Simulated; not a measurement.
# Au2Nd2O2, r2SCAN0: a self-consistent calculation at fixed positions

Program: an electronic-structure code (development build), plane waves with its own PAW datasets. The cell is a known structure type with other elements put in, at an estimated volume. It was generated, and needn't be a real material.

## Input

Lengths are in Å, energies in eV and positions fractional. Keys for the starting density, mixing and convergence are left out.

```yaml
crystal:
  lattice:
    - [3.558712, 0.0, 0.0]
    - [0.0, 3.558712, 0.0]
    - [0.0, 0.0, 8.391859]
  atoms:
    - { symbol: Au, position: [0.0, 0.5, 0.68] }
    - { symbol: Au, position: [0.5, 0.0, 0.32] }
    - { symbol: Nd, position: [0.0, 0.5, 0.125] }
    - { symbol: Nd, position: [0.5, 0.0, 0.875] }
    - { symbol: O, position: [0.0, 0.0, 0.0] }
    - { symbol: O, position: [0.5, 0.5, 0.0] }
kpoints:
  mp_grid: { grid: [3, 3, 1], shift: [0, 0, 0] }
magnetization:
  spin_polarized: false
scf:
  occupations: { method: fermi_dirac, width: 0.0234 }
hamiltonian:
  pseudopotentials: { kind: paw }
  xc: r2scan0
basis:
  ecutwfc: 500
```

## Result

The hybrid ran on the mesh above. Its free energy and density were then corrected to a 5×5×2 mesh, by adding the change that an r2SCAN run showed between the two meshes.

- Free energy: -42140.3876 eV per cell, -7023.3979 eV per atom (its zero depends on the PAW datasets)
- Valence electrons: 78
- Spin: not polarised

Electrons near each atom are the smooth valence density's integral over a sphere (radii in Å: Au 1.40, Nd 1.40, O 0.95). The spheres may overlap, only waves up to 11 Å⁻¹ are summed, and the values aren't ionic charges.

| Atom | Electrons |
|---|---|
| Au 1 | 17.90 |
| Au 2 | 17.90 |
| Nd 3 | 12.23 |
| Nd 4 | 12.23 |
| O 5 | 6.08 |
| O 6 | 6.08 |

Long-wave Fourier components of the smooth valence density, as its integral over the cell times exp(-iG·r), in electrons:

| h k l | d, Å | Re | Im |
|---|---|---|---|
| 0 0 1 | 8.392 | 14.0 | 0.00 |
| 0 0 2 | 4.196 | -8.42 | 0.00 |
| 0 1 1 | 3.276 | 0.00 | -12.8 |
| 0 1 -1 | 3.276 | 0.00 | 12.7 |
| 1 0 1 | 3.276 | 0.00 | 12.8 |
| 1 0 -1 | 3.276 | 0.00 | -12.7 |
| 0 0 3 | 2.797 | 21.5 | 0.00 |
| 0 1 2 | 2.714 | 0.00 | 27.8 |
| 0 1 -2 | 2.714 | 0.00 | -27.8 |
| 1 0 2 | 2.714 | 0.00 | -27.8 |
| 1 0 -2 | 2.714 | 0.00 | 27.8 |
| 1 1 0 | 2.516 | -21.8 | 0.00 |
| 1 -1 0 | 2.516 | -21.8 | 0.00 |
| 1 1 1 | 2.410 | 8.96 | 0.00 |

A later search on this cell and these settings reached a lower state, so the state above isn't the ground state.
